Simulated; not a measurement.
# La2O3, PBE: a self-consistent calculation at fixed positions

Program: an electronic-structure code (development build), plane waves with its own PAW datasets. The cell is strained, with displaced atoms. It was generated, and needn't be a real material.

## Input

Lengths are in Å, energies in eV and positions fractional. Keys for the starting density, mixing and convergence are left out.

```yaml
crystal:
  lattice:
    - [3.923386, -0.028511, -0.016554]
    - [-1.986384, 3.446216, -0.011188]
    - [-0.025778, -0.035001, 6.158119]
  atoms:
    - { symbol: La, position: [0.337711, 0.648236, 0.261432] }
    - { symbol: La, position: [0.718851, 0.339243, 0.717552] }
    - { symbol: O, position: [0.262709, 0.258842, 0.008968] }
    - { symbol: O, position: [0.753313, 0.953305, 0.977396] }
    - { symbol: O, position: [0.957154, 0.705715, 0.987789] }
kpoints:
  mp_grid: { grid: [5, 5, 3], shift: [0.5, 0.5, 0.0] }
magnetization:
  spin_polarized: false
scf:
  occupations: { method: fermi_dirac }
  lower_state_search: "off"
hamiltonian:
  pseudopotentials: { kind: paw }
  xc: pbe
basis:
  ecutwfc: 420
```

## Result

- Free energy: -14197.7993 eV per cell, -2839.5599 eV per atom (its zero depends on the PAW datasets)
- Energy extrapolated to zero smearing: -14197.7341 eV per cell
- Valence electrons: 40
- k-points at the start of the run: 38
- Spin: not polarised

Electrons near each atom are the smooth valence density's integral over a sphere (radii in Å: La 1.40, O 0.95). The spheres may overlap, only waves up to 11 Å⁻¹ are summed, and the values aren't ionic charges.

| Atom | Electrons |
|---|---|
| La 1 | 8.53 |
| La 2 | 8.52 |
| O 3 | 5.69 |
| O 4 | 5.69 |
| O 5 | 5.75 |

Long-wave Fourier components of the smooth valence density, as its integral over the cell times exp(-iG·r), in electrons:

| h k l | d, Å | Re | Im |
|---|---|---|---|
| 0 0 1 | 6.158 | 14.4 | 0.75 |
| 0 1 0 | 3.432 | -2.71 | 0.88 |
| 1 -1 0 | 3.427 | 0.73 | 0.84 |
| 1 0 0 | 3.385 | 0.70 | 1.72 |
| 0 0 2 | 3.079 | 5.21 | 0.35 |
| 0 1 -1 | 3.012 | -2.86 | 0.62 |
| 1 -1 -1 | 2.997 | -0.04 | 1.45 |
| 1 -1 1 | 2.993 | 12.4 | -1.53 |
| 0 1 1 | 2.983 | 8.89 | 2.24 |
| 1 0 -1 | 2.983 | 12.3 | -1.21 |
| 1 0 1 | 2.950 | -4.16 | 2.13 |
| 0 1 -2 | 2.305 | 6.79 | -0.41 |
| 1 0 -2 | 2.292 | 4.96 | 0.01 |
| 1 -1 -2 | 2.292 | 8.14 | -1.44 |

This state isn't known to be the ground state.
